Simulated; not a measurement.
# S, PBE: a self-consistent calculation at fixed positions

Program: an electronic-structure code (development build), plane waves with its own PAW datasets. The system is an isolated atom, molecule or cluster in a periodic box.

## Input

Lengths are in Å, energies in eV and positions fractional. Keys for the starting density, mixing and convergence are left out.

```yaml
crystal:
  lattice:
    - [8.828112, 0.0, 0.0]
    - [0.0, 8.754646, 0.0]
    - [0.0, 0.0, 11.431318]
  atoms:
    - { symbol: S, position: [0.549767, 0.06778, 0.476791] }
kpoints:
  mp_grid: { grid: [1, 1, 1], shift: [0.0, 0.0, 0.0] }
magnetization:
  spin_polarized: false
scf:
  occupations: { method: fermi_dirac }
  lower_state_search: "off"
hamiltonian:
  pseudopotentials: { kind: paw }
  xc: pbe
basis:
  ecutwfc: 420
```

## Result

- Free energy: -898.3499 eV per cell, -898.3499 eV per atom (its zero depends on the PAW datasets)
- Energy extrapolated to zero smearing: -898.1589 eV per cell
- Valence electrons: 6
- k-points at the start of the run: 1
- Spin: not polarised

Electrons near each atom are the smooth valence density's integral over a sphere (radii in Å: S 1.32). The spheres may overlap, only waves up to 11 Å⁻¹ are summed, and the values aren't ionic charges.

| Atom | Electrons |
|---|---|
| S 1 | 4.69 |

Long-wave Fourier components of the smooth valence density, as its integral over the cell times exp(-iG·r), in electrons:

| h k l | d, Å | Re | Im |
|---|---|---|---|
| 0 0 1 | 11.431 | -5.57 | -0.82 |
| 1 0 0 | 8.828 | -5.13 | 1.66 |
| 0 1 0 | 8.755 | 4.90 | -2.22 |
| 1 0 1 | 6.987 | 4.99 | -0.84 |
| 1 0 -1 | 6.987 | 4.54 | -2.24 |
| 0 1 1 | 6.950 | -4.86 | 1.40 |
| 0 1 -1 | 6.950 | -4.25 | 2.74 |
| 1 1 0 | 6.216 | -3.58 | 3.26 |
| 1 -1 0 | 6.216 | -4.81 | -0.55 |
| 0 0 2 | 5.716 | 4.46 | 1.34 |
| 1 1 1 | 5.461 | 3.78 | -2.55 |
| 1 1 -1 | 5.461 | 2.89 | -3.52 |
| 1 -1 1 | 5.461 | 4.40 | 1.17 |
| 1 -1 -1 | 5.461 | 4.55 | -0.15 |

This state isn't known to be the ground state.
